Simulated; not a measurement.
# Mn2, PBE: a self-consistent calculation at fixed positions

Program: an electronic-structure code (development build), plane waves with its own PAW datasets. The cell is a known structure type with other elements put in, at an estimated volume. It was generated, and needn't be a real material.

## Input

Lengths are in Å, energies in eV and positions fractional. Keys for the starting density, mixing and convergence are left out.

```yaml
crystal:
  lattice:
    - [1.527819, 2.646258, 0.0]
    - [-1.527819, 2.646258, 0.0]
    - [0.0, 0.0, 4.962002]
  atoms:
    - { symbol: Mn, position: [0.33333, 0.33334, 0.25], spin: 4.5 }
    - { symbol: Mn, position: [0.66666, 0.66667, 0.75], spin: -4.5 }
kpoints:
  mp_grid: { grid: [7, 7, 4], shift: [0.0, 0.0, 0.0] }
magnetization:
  spin_polarized: true
scf:
  occupations: { method: fermi_dirac, width: 0.0381 }
hamiltonian:
  pseudopotentials: { kind: paw }
  xc: pbe
basis:
  ecutwfc: 420
```

## Result

- Free energy: -7795.8339 eV per cell, -3897.9170 eV per atom (its zero depends on the PAW datasets)
- Energy extrapolated to zero smearing: -7795.8271 eV per cell
- Valence electrons: 30
- k-points at the start of the run: 24
- Spin: collinear
- Total spin moment of the cell: about 0.0 μB

Electrons near each atom are the smooth valence density's integral over a sphere (radii in Å: Mn 1.40). The spheres may overlap, only waves up to 11 Å⁻¹ are summed, and the values aren't ionic charges. The spin moments are the program's own, from other spheres that don't overlap.

| Atom | Electrons | Spin moment, μB |
|---|---|---|
| Mn 1 | 13.87 | 4.01 |
| Mn 2 | 13.87 | -4.01 |

Long-wave Fourier components of the smooth valence density, as its integral over the cell times exp(-iG·r), in electrons:

| h k l | d, Å | Re | Im |
|---|---|---|---|
| 0 1 0 | 2.646 | -9.52 | 0.00 |
| 1 0 0 | 2.646 | -9.52 | 0.00 |
| 1 1 0 | 2.646 | -9.52 | 0.00 |
| 0 0 2 | 2.481 | -18.1 | 0.00 |
| 0 1 1 | 2.335 | -14.9 | 0.00 |
| 0 1 -1 | 2.335 | 14.9 | 0.00 |
| 1 0 1 | 2.335 | -14.9 | 0.00 |
| 1 0 -1 | 2.335 | 14.9 | 0.00 |
| 1 1 1 | 2.335 | 14.9 | 0.00 |
| 1 1 -1 | 2.335 | -14.9 | 0.00 |
| 0 1 2 | 1.810 | 6.83 | 0.00 |
| 0 1 -2 | 1.810 | 6.83 | 0.00 |
| 1 0 2 | 1.810 | 6.83 | 0.00 |
| 1 0 -2 | 1.810 | 6.83 | 0.00 |

This state isn't known to be the ground state.
